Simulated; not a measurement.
# SZn, PBE: a self-consistent calculation at fixed positions

Program: an electronic-structure code (development build), plane waves with its own PAW datasets. The cell is a known structure type with other elements put in, then strained and with its atoms displaced. It was generated, and needn't be a real material.

## Input

Lengths are in Å, energies in eV and positions fractional. Keys for the starting density, mixing and convergence are left out.

```yaml
crystal:
  lattice:
    - [-0.019117, 2.756035, 2.795982]
    - [2.723984, 8.9e-05, 2.776776]
    - [2.541713, 2.554557, 0.182361]
  atoms:
    - { symbol: S, position: [0.996393, 0.010472, 0.953139] }
    - { symbol: Zn, position: [0.262101, 0.233277, 0.260481] }
kpoints:
  mp_grid: { grid: [6, 6, 6], shift: [0.5, 0.5, 0.5] }
magnetization:
  spin_polarized: false
scf:
  occupations: { method: fermi_dirac }
  lower_state_search: "off"
hamiltonian:
  pseudopotentials: { kind: paw }
  xc: pbe
basis:
  ecutwfc: 420
```

## Result

- Free energy: -4222.0803 eV per cell, -2111.0401 eV per atom (its zero depends on the PAW datasets)
- Energy extrapolated to zero smearing: -4222.0803 eV per cell
- Valence electrons: 18
- k-points at the start of the run: 108
- Spin: not polarised

Electrons near each atom are the smooth valence density's integral over a sphere (radii in Å: S 1.32, Zn 1.40). The spheres may overlap, only waves up to 11 Å⁻¹ are summed, and the values aren't ionic charges.

| Atom | Electrons |
|---|---|
| S 1 | 5.67 |
| Zn 2 | 11.76 |

Long-wave Fourier components of the smooth valence density, as its integral over the cell times exp(-iG·r), in electrons:

| h k l | d, Å | Re | Im |
|---|---|---|---|
| 1 0 0 | 3.164 | 2.28 | -8.55 |
| 0 1 0 | 3.135 | 3.78 | -8.74 |
| 1 1 1 | 3.130 | 3.09 | 9.29 |
| 0 0 1 | 2.858 | 1.77 | -7.43 |
| 1 1 0 | 2.685 | -5.74 | -0.36 |
| 1 0 1 | 2.643 | -5.78 | 1.79 |
| 0 1 1 | 2.632 | -5.80 | 0.19 |
| 2 1 1 | 1.963 | 6.96 | -0.53 |
| 1 2 1 | 1.944 | 6.93 | 0.55 |
| 1 -1 0 | 1.944 | 6.83 | -1.08 |
| 1 0 -1 | 1.821 | 6.31 | -0.17 |
| 0 1 -1 | 1.814 | 6.19 | 0.86 |
| 1 1 2 | 1.795 | 6.13 | -0.41 |
| 2 2 1 | 1.669 | 0.14 | -5.37 |

This state isn't known to be the ground state.
